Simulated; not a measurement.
# Cl4PtK2, PBE: a self-consistent calculation at fixed positions

Program: an electronic-structure code (development build), plane waves with its own PAW datasets. The cell is strained, with displaced atoms. It was generated, and needn't be a real material.

## Input

Lengths are in Å, energies in eV and positions fractional. Keys for the starting density, mixing and convergence are left out.

```yaml
crystal:
  lattice:
    - [7.034695, 0.025742, 0.012169]
    - [0.025742, 6.797947, -0.007283]
    - [0.007185, -0.0043, 4.162388]
  atoms:
    - { symbol: Cl, position: [0.23433, 0.239956, 0.007563] }
    - { symbol: Cl, position: [0.772283, 0.228796, 0.010581] }
    - { symbol: Cl, position: [0.769718, 0.76756, 0.987108] }
    - { symbol: Cl, position: [0.238259, 0.761819, 0.994226] }
    - { symbol: Pt, position: [0.997932, 0.007337, 0.996183] }
    - { symbol: K, position: [0.990978, 0.507693, 0.494196] }
    - { symbol: K, position: [0.497837, 0.003094, 0.495153] }
kpoints:
  mp_grid: { grid: [3, 3, 4], shift: [0.5, 0.0, 0.5] }
magnetization:
  spin_polarized: false
scf:
  occupations: { method: methfessel_paxton, width: 0.0144 }
  lower_state_search: "off"
hamiltonian:
  pseudopotentials: { kind: paw }
  xc: pbe
basis:
  ecutwfc: 420
```

## Result

- Free energy: -19925.8475 eV per cell, -2846.5496 eV per atom (its zero depends on the PAW datasets)
- Energy extrapolated to zero smearing: -19925.8475 eV per cell
- Valence electrons: 64
- k-points at the start of the run: 18
- Spin: not polarised

Electrons near each atom are the smooth valence density's integral over a sphere (radii in Å: Cl 1.28, Pt 1.40, K 1.40). The spheres may overlap, only waves up to 11 Å⁻¹ are summed, and the values aren't ionic charges.

| Atom | Electrons |
|---|---|
| Cl 1 | 6.29 |
| Cl 2 | 6.39 |
| Cl 3 | 6.30 |
| Cl 4 | 6.26 |
| Pt 5 | 17.20 |
| K 6 | 7.83 |
| K 7 | 7.82 |

Long-wave Fourier components of the smooth valence density, as its integral over the cell times exp(-iG·r), in electrons:

| h k l | d, Å | Re | Im |
|---|---|---|---|
| 1 0 0 | 7.035 | 19.0 | 0.45 |
| 0 1 0 | 6.798 | 18.5 | -0.49 |
| 1 1 0 | 4.907 | 1.04 | -0.15 |
| 1 -1 0 | 4.870 | 1.09 | 0.71 |
| 0 0 1 | 4.162 | 20.5 | -0.08 |
| 1 0 1 | 3.588 | 14.1 | 0.10 |
| 1 0 -1 | 3.577 | 14.3 | -0.40 |
| 0 1 -1 | 3.553 | 14.8 | -1.04 |
| 0 1 1 | 3.546 | 12.9 | -0.39 |
| 2 0 0 | 3.517 | 7.06 | 1.91 |
| 0 2 0 | 3.399 | 6.97 | -1.97 |
| 1 1 1 | 3.175 | 21.8 | 0.27 |
| 1 1 -1 | 3.173 | 22.0 | -0.52 |
| 1 -1 1 | 3.170 | 21.9 | 2.80 |

This state isn't known to be the ground state.
